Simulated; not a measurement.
# Ni5Lu, PBE: a self-consistent calculation at fixed positions

Program: an electronic-structure code (development build), plane waves with its own PAW datasets. The cell is a known structure type with other elements put in, then strained and with its atoms displaced. It was generated, and needn't be a real material.

## Input

Lengths are in Å, energies in eV and positions fractional. Keys for the starting density, mixing and convergence are left out.

```yaml
crystal:
  lattice:
    - [4.984649, -0.006763, -0.086169]
    - [-2.498181, 4.118332, 0.013009]
    - [-0.070576, -0.028444, 3.994843]
  atoms:
    - { symbol: Ni, position: [0.45061, 0.963297, 0.505969] }
    - { symbol: Ni, position: [0.417431, 0.495176, 0.459942] }
    - { symbol: Ni, position: [0.960622, 0.473935, 0.571996] }
    - { symbol: Lu, position: [0.023517, 0.029967, 0.059419] }
    - { symbol: Ni, position: [0.331249, 0.651959, 0.970468] }
    - { symbol: Ni, position: [0.687102, 0.418408, 0.016051] }
kpoints:
  mp_grid: { grid: [4, 5, 5], shift: [0.5, 0.0, 0.0] }
magnetization:
  spin_polarized: false
scf:
  occupations: { method: fermi_dirac }
  lower_state_search: "off"
hamiltonian:
  pseudopotentials: { kind: paw }
  xc: pbe
basis:
  ecutwfc: 420
```

## Result

- Free energy: -43931.3365 eV per cell, -7321.8894 eV per atom (its zero depends on the PAW datasets)
- Energy extrapolated to zero smearing: -43931.1987 eV per cell
- Valence electrons: 115
- k-points at the start of the run: 50
- Spin: not polarised

Electrons near each atom are the smooth valence density's integral over a sphere (radii in Å: Ni 1.38, Lu 1.40). The spheres may overlap, only waves up to 11 Å⁻¹ are summed, and the values aren't ionic charges.

| Atom | Electrons |
|---|---|
| Ni 1 | 17.87 |
| Ni 2 | 18.15 |
| Ni 3 | 18.01 |
| Lu 4 | 23.01 |
| Ni 5 | 18.15 |
| Ni 6 | 17.84 |

Long-wave Fourier components of the smooth valence density, as its integral over the cell times exp(-iG·r), in electrons:

| h k l | d, Å | Re | Im |
|---|---|---|---|
| 1 -1 0 | 4.268 | -5.48 | 4.16 |
| 1 0 0 | 4.256 | -6.74 | -10.9 |
| 0 1 0 | 4.115 | -18.3 | 1.79 |
| 0 0 1 | 3.993 | 4.90 | -2.52 |
| 1 0 -1 | 2.968 | 17.0 | 4.82 |
| 1 -1 -1 | 2.949 | 23.8 | 11.7 |
| 0 1 -1 | 2.886 | 11.0 | 8.77 |
| 1 -1 1 | 2.884 | 21.1 | -21.0 |
| 1 0 1 | 2.859 | 15.7 | 7.39 |
| 0 1 1 | 2.845 | 4.76 | -7.57 |
| 2 -1 0 | 2.491 | 32.4 | -8.77 |
| 1 -2 0 | 2.406 | 22.5 | 6.51 |
| 1 1 0 | 2.400 | 24.1 | -15.7 |
| 2 -1 -1 | 2.147 | 39.8 | 15.7 |

This state isn't known to be the ground state.
